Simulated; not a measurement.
# O3Hg3CW, RPBE: a self-consistent calculation at fixed positions

Program: an electronic-structure code (development build), plane waves with its own PAW datasets. The cell is a stack of two films. It was generated, and needn't be a real material.

## Input

Lengths are in Å, energies in eV and positions fractional. Keys for the starting density, mixing and convergence are left out.

```yaml
crystal:
  lattice:
    - [3.184926, -0.016897, -0.029164]
    - [0.745454, -2.888243, 0.023237]
    - [-0.11379, -0.129785, 12.645297]
  atoms:
    - { symbol: O, position: [0.69017, 0.108503, 0.087824] }
    - { symbol: O, position: [0.092218, 0.390154, 0.353251] }
    - { symbol: O, position: [0.524486, 0.678889, 0.619822] }
    - { symbol: Hg, position: [0.483454, 0.692391, 0.177979] }
    - { symbol: Hg, position: [0.914468, 0.964752, 0.442884] }
    - { symbol: Hg, position: [0.322716, 0.270502, 0.712571] }
    - { symbol: C, position: [0.463619, 0.374899, 0.869963] }
    - { symbol: W, position: [0.977157, 0.869072, 0.92249] }
kpoints:
  mp_grid: { grid: [6, 6, 2], shift: [0.5, 0.0, 0.0] }
magnetization:
  spin_polarized: false
scf:
  occupations: { method: cold, width: 0.0944 }
  lower_state_search: "off"
hamiltonian:
  pseudopotentials: { kind: paw }
  xc: rpbe
basis:
  ecutwfc: 420
```

## Result

- Free energy: -53827.7334 eV per cell, -6728.4667 eV per atom (its zero depends on the PAW datasets)
- Energy extrapolated to zero smearing: -53827.7351 eV per cell
- Valence electrons: 96
- k-points at the start of the run: 36
- Spin: not polarised

Electrons near each atom are the smooth valence density's integral over a sphere (radii in Å: O 0.95, Hg 1.40, C 1.06, W 1.40). The spheres may overlap, only waves up to 11 Å⁻¹ are summed, and the values aren't ionic charges.

| Atom | Electrons |
|---|---|
| O 1 | 5.70 |
| O 2 | 5.68 |
| O 3 | 5.66 |
| Hg 4 | 18.85 |
| Hg 5 | 18.91 |
| Hg 6 | 19.07 |
| C 7 | 4.03 |
| W 8 | 12.54 |

Long-wave Fourier components of the smooth valence density, as its integral over the cell times exp(-iG·r), in electrons:

| h k l | d, Å | Re | Im |
|---|---|---|---|
| 0 0 1 | 12.642 | -2.56 | -0.06 |
| 0 0 2 | 6.321 | -5.59 | -2.18 |
| 0 0 3 | 4.214 | -6.05 | -13.4 |
| 0 0 4 | 3.160 | -10.2 | 36.1 |
| 1 0 0 | 3.079 | -4.70 | -3.27 |
| 1 0 -1 | 3.007 | -21.4 | 2.44 |
| 1 0 1 | 2.976 | 1.72 | -0.27 |
| 0 1 0 | 2.884 | 7.20 | 3.80 |
| 0 1 1 | 2.824 | 11.7 | 3.74 |
| 0 1 -1 | 2.799 | -17.8 | 5.92 |
| 1 0 -2 | 2.793 | 24.8 | -12.7 |
| 1 0 2 | 2.744 | 17.4 | 47.2 |
| 0 1 2 | 2.644 | 19.7 | 16.5 |
| 0 1 -2 | 2.603 | 13.0 | -1.24 |

This state isn't known to be the ground state.
